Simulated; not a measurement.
# RhF6O2, a composed functional: a self-consistent calculation at fixed positions

Program: an electronic-structure code (development build), plane waves with its own PAW datasets. The cell is disordered. It was generated, and needn't be a real material.

## Input

Lengths are in Å, energies in eV and positions fractional. Keys for the starting density, mixing and convergence are left out.

```yaml
crystal:
  lattice:
    - [4.54137, -0.354996, -1.436145]
    - [-0.62175, 5.848329, -0.056086]
    - [1.137489, 0.470615, 4.369224]
  atoms:
    - { symbol: Rh, position: [0.12467, 0.793325, 0.455275] }
    - { symbol: F, position: [0.819498, 0.528833, 0.991764] }
    - { symbol: F, position: [0.482319, 0.175042, 0.785914] }
    - { symbol: O, position: [0.665287, 0.038364, 0.211481] }
    - { symbol: O, position: [0.104426, 0.288378, 0.235774] }
    - { symbol: F, position: [0.720679, 0.37035, 0.436743] }
    - { symbol: F, position: [0.033468, 0.189784, 0.755748] }
    - { symbol: F, position: [0.647899, 0.830969, 0.810246] }
    - { symbol: F, position: [0.368195, 0.498159, 0.892246] }
kpoints:
  mp_grid: { grid: [4, 3, 4], shift: [0.5, 0.0, 0.5] }
magnetization:
  spin_polarized: false
scf:
  occupations: { method: fermi_dirac }
  lower_state_search: "off"
hamiltonian:
  pseudopotentials: { kind: paw }
  xc: { exchange: rpbe, correlation: lyp }
basis:
  ecutwfc: 420
```

## Result

- Free energy: -12385.5458 eV per cell, -1376.1718 eV per atom (its zero depends on the PAW datasets)
- Energy extrapolated to zero smearing: -12385.1650 eV per cell
- Valence electrons: 71
- k-points at the start of the run: 24
- Spin: not polarised

Electrons near each atom are the smooth valence density's integral over a sphere (radii in Å: Rh 1.40, F 0.96, O 0.95). The spheres may overlap, only waves up to 11 Å⁻¹ are summed, and the values aren't ionic charges.

| Atom | Electrons |
|---|---|
| Rh 1 | 15.19 |
| F 2 | 6.39 |
| F 3 | 6.35 |
| O 4 | 5.04 |
| O 5 | 5.01 |
| F 6 | 6.37 |
| F 7 | 6.38 |
| F 8 | 6.41 |
| F 9 | 6.38 |

Long-wave Fourier components of the smooth valence density, as its integral over the cell times exp(-iG·r), in electrons:

| h k l | d, Å | Re | Im |
|---|---|---|---|
| 0 1 0 | 5.785 | -1.01 | -2.46 |
| 1 0 0 | 4.700 | 4.44 | 2.08 |
| 0 0 1 | 4.524 | -1.84 | 6.20 |
| 1 -1 0 | 3.991 | -4.82 | -4.44 |
| 0 1 1 | 3.669 | -5.32 | -5.59 |
| 0 1 -1 | 3.467 | -8.49 | -6.87 |
| 1 1 0 | 3.380 | 2.65 | 2.09 |
| 1 0 -1 | 3.341 | -10.7 | 15.1 |
| 1 0 1 | 3.184 | -8.72 | -1.74 |
| 1 -1 -1 | 3.121 | 13.4 | 3.57 |
| 0 2 0 | 2.892 | -8.47 | 5.46 |
| 1 -1 1 | 2.879 | 5.23 | 21.1 |
| 1 1 -1 | 2.708 | -16.1 | 2.33 |
| 1 1 1 | 2.707 | -14.3 | -6.47 |

This state isn't known to be the ground state.
